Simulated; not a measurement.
# GeMn2, HSE06: a self-consistent calculation at fixed positions

Program: an electronic-structure code (development build), plane waves with its own PAW datasets. The cell is a crystal's, with a point defect. It was generated, and needn't be a real material.

## Input

Lengths are in Å, energies in eV and positions fractional. Keys for the starting density, mixing and convergence are left out.

```yaml
crystal:
  lattice:
    - [3.725076, -0.030342, 0.016098]
    - [-0.030342, 3.69549, 0.034516]
    - [0.016098, 0.034516, 3.655302]
  atoms:
    - { symbol: Ge, position: [0.076076, 0.046065, 0.040912] }
    - { symbol: Mn, position: [0.910178, 0.456861, 0.442277] }
    - { symbol: Mn, position: [0.412485, 0.029296, 0.492689] }
kpoints:
  mp_grid: { grid: [3, 3, 3], shift: [0, 0, 0] }
magnetization:
  spin_polarized: false
scf:
  occupations: { method: fermi_dirac }
hamiltonian:
  pseudopotentials: { kind: paw }
  xc: hse06
basis:
  ecutwfc: 420
```

## Result

The hybrid ran on the mesh above. Its free energy and density were then corrected to a 5×5×5 mesh, by adding the change that a PBE run showed between the two meshes.

- Free energy: -12084.3674 eV per cell, -4028.1225 eV per atom (its zero depends on the PAW datasets)
- Valence electrons: 44
- k-points at the start of the run: 14
- Spin: not polarised

Electrons near each atom are the smooth valence density's integral over a sphere (radii in Å: Ge 1.40, Mn 1.40). The spheres may overlap, only waves up to 11 Å⁻¹ are summed, and the values aren't ionic charges.

| Atom | Electrons |
|---|---|
| Ge 1 | 13.50 |
| Mn 2 | 14.53 |
| Mn 3 | 14.86 |

Long-wave Fourier components of the smooth valence density, as its integral over the cell times exp(-iG·r), in electrons:

| h k l | d, Å | Re | Im |
|---|---|---|---|
| 1 0 0 | 3.725 | 9.39 | -5.00 |
| 0 1 0 | 3.695 | 10.5 | -8.40 |
| 0 0 1 | 3.655 | -12.0 | -7.41 |
| 1 -1 0 | 2.645 | -7.41 | -10.9 |
| 0 1 1 | 2.623 | 5.75 | 2.35 |
| 1 0 1 | 2.620 | 8.62 | -8.24 |
| 1 1 0 | 2.602 | -8.66 | -16.6 |
| 1 0 -1 | 2.597 | 7.64 | 0.83 |
| 0 1 -1 | 2.574 | 8.95 | 1.11 |
| 1 -1 -1 | 2.150 | 21.8 | 5.06 |
| 1 1 1 | 2.139 | 14.1 | 4.09 |
| 1 -1 1 | 2.135 | 18.9 | 7.22 |
| 1 1 -1 | 2.100 | 21.0 | 2.26 |
| 2 0 0 | 1.862 | 10.1 | 6.95 |

This state isn't known to be the ground state.
